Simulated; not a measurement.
# Na4S2Pb2, HSE06: a self-consistent calculation at fixed positions

Program: an electronic-structure code (development build), plane waves with its own PAW datasets. The cell is a known structure type with other elements put in, at an estimated volume. It was generated, and needn't be a real material.

## Input

Lengths are in Å, energies in eV and positions fractional. Keys for the starting density, mixing and convergence are left out.

```yaml
crystal:
  lattice:
    - [5.253196, 0.0, 0.0]
    - [-2.626598, 4.549402, 0.0]
    - [0.0, 0.0, 10.456019]
  atoms:
    - { symbol: Na, position: [0.3333, 0.6667, 0.5808] }
    - { symbol: Na, position: [0.6666, 0.3333, 0.0808] }
    - { symbol: Na, position: [0.3333, 0.6667, 0.9192] }
    - { symbol: Na, position: [0.6667, 0.3334, 0.4192] }
    - { symbol: S, position: [0.0, 0.0, 0.25] }
    - { symbol: S, position: [0.0, 0.0, 0.75] }
    - { symbol: Pb, position: [0.3333, 0.6667, 0.25] }
    - { symbol: Pb, position: [0.6666, 0.3333, 0.75] }
kpoints:
  mp_grid: { grid: [3, 3, 1], shift: [0, 0, 0] }
magnetization:
  spin_polarized: false
scf:
  occupations: { method: fermi_dirac, width: 0.0225 }
hamiltonian:
  pseudopotentials: { kind: paw }
  xc: hse06
basis:
  ecutwfc: 420
```

## Result

The hybrid ran on the mesh above. Its free energy and density were then corrected to a 4×4×2 mesh, by adding the change that a PBE run showed between the two meshes.

- Free energy: -31573.2402 eV per cell, -3946.6550 eV per atom (its zero depends on the PAW datasets)
- Valence electrons: 76
- k-points at the start of the run: 5
- Spin: not polarised

Electrons near each atom are the smooth valence density's integral over a sphere (radii in Å: Na 1.40, S 1.32, Pb 1.40). The spheres may overlap, only waves up to 11 Å⁻¹ are summed, and the values aren't ionic charges.

| Atom | Electrons |
|---|---|
| Na 1 | 8.18 |
| Na 2 | 8.18 |
| Na 3 | 8.18 |
| Na 4 | 8.18 |
| S 5 | 5.12 |
| S 6 | 5.12 |
| Pb 7 | 11.92 |
| Pb 8 | 11.92 |

Long-wave Fourier components of the smooth valence density, as its integral over the cell times exp(-iG·r), in electrons:

| h k l | d, Å | Re | Im |
|---|---|---|---|
| 0 0 2 | 5.228 | -14.7 | 0.00 |
| 0 1 0 | 4.549 | -16.7 | 0.00 |
| 1 0 0 | 4.549 | -16.7 | -0.01 |
| 1 -1 0 | 4.549 | -16.7 | -0.01 |
| 0 1 1 | 4.172 | 4.75 | 0.00 |
| 0 1 -1 | 4.172 | -4.75 | 0.00 |
| 1 0 1 | 4.172 | -4.75 | -0.01 |
| 1 0 -1 | 4.172 | 4.74 | 0.00 |
| 1 -1 1 | 4.172 | 4.74 | 0.00 |
| 1 -1 -1 | 4.172 | -4.74 | 0.00 |
| 0 1 2 | 3.432 | -5.44 | 0.00 |
| 0 1 -2 | 3.432 | -5.44 | 0.00 |
| 1 0 2 | 3.432 | -5.44 | 0.00 |
| 1 0 -2 | 3.432 | -5.43 | 0.00 |

This state isn't known to be the ground state.
